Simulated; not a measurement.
# Fe2P2O7, PBE: a self-consistent calculation at fixed positions

Program: an electronic-structure code (development build), plane waves with its own PAW datasets. The cell matches entry 2300034 of the Crystallography Open Database, at 0.982 times its volume per atom.

## Input

Lengths are in Å, energies in eV and positions fractional. Keys for the starting density, mixing and convergence are left out.

```yaml
crystal:
  lattice:
    - [3.11866755, 4.19350126, 0.0]
    - [3.48338551, -4.19350126, 0.0]
    - [1.06560098, 0.07989448, -4.33760749]
  atoms:
    - { symbol: Fe, position: [0.3197, 0.6995, 0.517], spin: 4.0 }
    - { symbol: Fe, position: [0.6803, 0.3005, 0.483], spin: 4.0 }
    - { symbol: P, position: [0.7878, 0.789, 0.9101], spin: 0.0 }
    - { symbol: P, position: [0.2122, 0.211, 0.0899], spin: 0.0 }
    - { symbol: O, position: [0.0, 0.0, 0.0], spin: 0.0 }
    - { symbol: O, position: [0.3795, 0.3701, 0.7852], spin: 0.0 }
    - { symbol: O, position: [0.6205, 0.6299, 0.2148], spin: 0.0 }
    - { symbol: O, position: [0.9379, 0.6405, 0.7259], spin: 0.0 }
    - { symbol: O, position: [0.0621, 0.3595, 0.2741], spin: 0.0 }
    - { symbol: O, position: [0.6272, 0.9218, 0.7218], spin: 0.0 }
    - { symbol: O, position: [0.3728, 0.0782, 0.2782], spin: 0.0 }
kpoints:
  mp_grid: { grid: [4, 4, 4], shift: [0.0, 0.0, 0.0] }
magnetization:
  spin_polarized: true
scf:
  occupations: { method: fermi_dirac }
hamiltonian:
  pseudopotentials: { kind: paw }
  xc: pbe
basis:
  ecutwfc: 420
```

## Result

- Free energy: -14445.7747 eV per cell, -1313.2522 eV per atom (its zero depends on the PAW datasets)
- Energy extrapolated to zero smearing: -14445.7073 eV per cell
- Valence electrons: 84
- k-points at the start of the run: 36
- Spin: collinear
- Total spin moment of the cell: about 8.0 μB

Electrons near each atom are the smooth valence density's integral over a sphere (radii in Å: Fe 1.40, P 1.39, O 0.95). The spheres may overlap, only waves up to 11 Å⁻¹ are summed, and the values aren't ionic charges. The spin moments are the program's own, from other spheres that don't overlap.

| Atom | Electrons | Spin moment, μB |
|---|---|---|
| Fe 1 | 15.37 | 3.31 |
| Fe 2 | 15.37 | 3.31 |
| P 3 | 10.23 | 0.01 |
| P 4 | 10.23 | 0.01 |
| O 5 | 6.15 | 0.01 |
| O 6 | 5.96 | 0.07 |
| O 7 | 5.96 | 0.07 |
| O 8 | 5.96 | 0.06 |
| O 9 | 5.96 | 0.06 |
| O 10 | 5.94 | 0.07 |
| O 11 | 5.94 | 0.07 |

Long-wave Fourier components of the smooth valence density, as its integral over the cell times exp(-iG·r), in electrons:

| h k l | d, Å | Re | Im |
|---|---|---|---|
| 0 1 0 | 5.208 | -6.49 | 0.00 |
| 1 0 0 | 4.979 | -10.2 | 0.00 |
| 0 0 1 | 4.338 | -17.5 | 0.00 |
| 1 -1 0 | 4.193 | -4.12 | 0.00 |
| 0 1 1 | 3.681 | 1.44 | 0.00 |
| 1 0 1 | 3.645 | 10.4 | 0.00 |
| 1 1 0 | 3.202 | 7.52 | 0.00 |
| 0 1 -1 | 3.068 | 19.0 | 0.00 |
| 1 -1 1 | 3.043 | 25.2 | 0.00 |
| 1 0 -1 | 2.992 | 16.1 | 0.00 |
| 1 -1 -1 | 2.987 | 27.2 | 0.00 |
| 1 1 1 | 2.933 | -33.1 | 0.00 |
| 1 -2 0 | 2.607 | 14.9 | 0.00 |
| 0 2 0 | 2.604 | -12.3 | 0.00 |

This state isn't known to be the ground state.
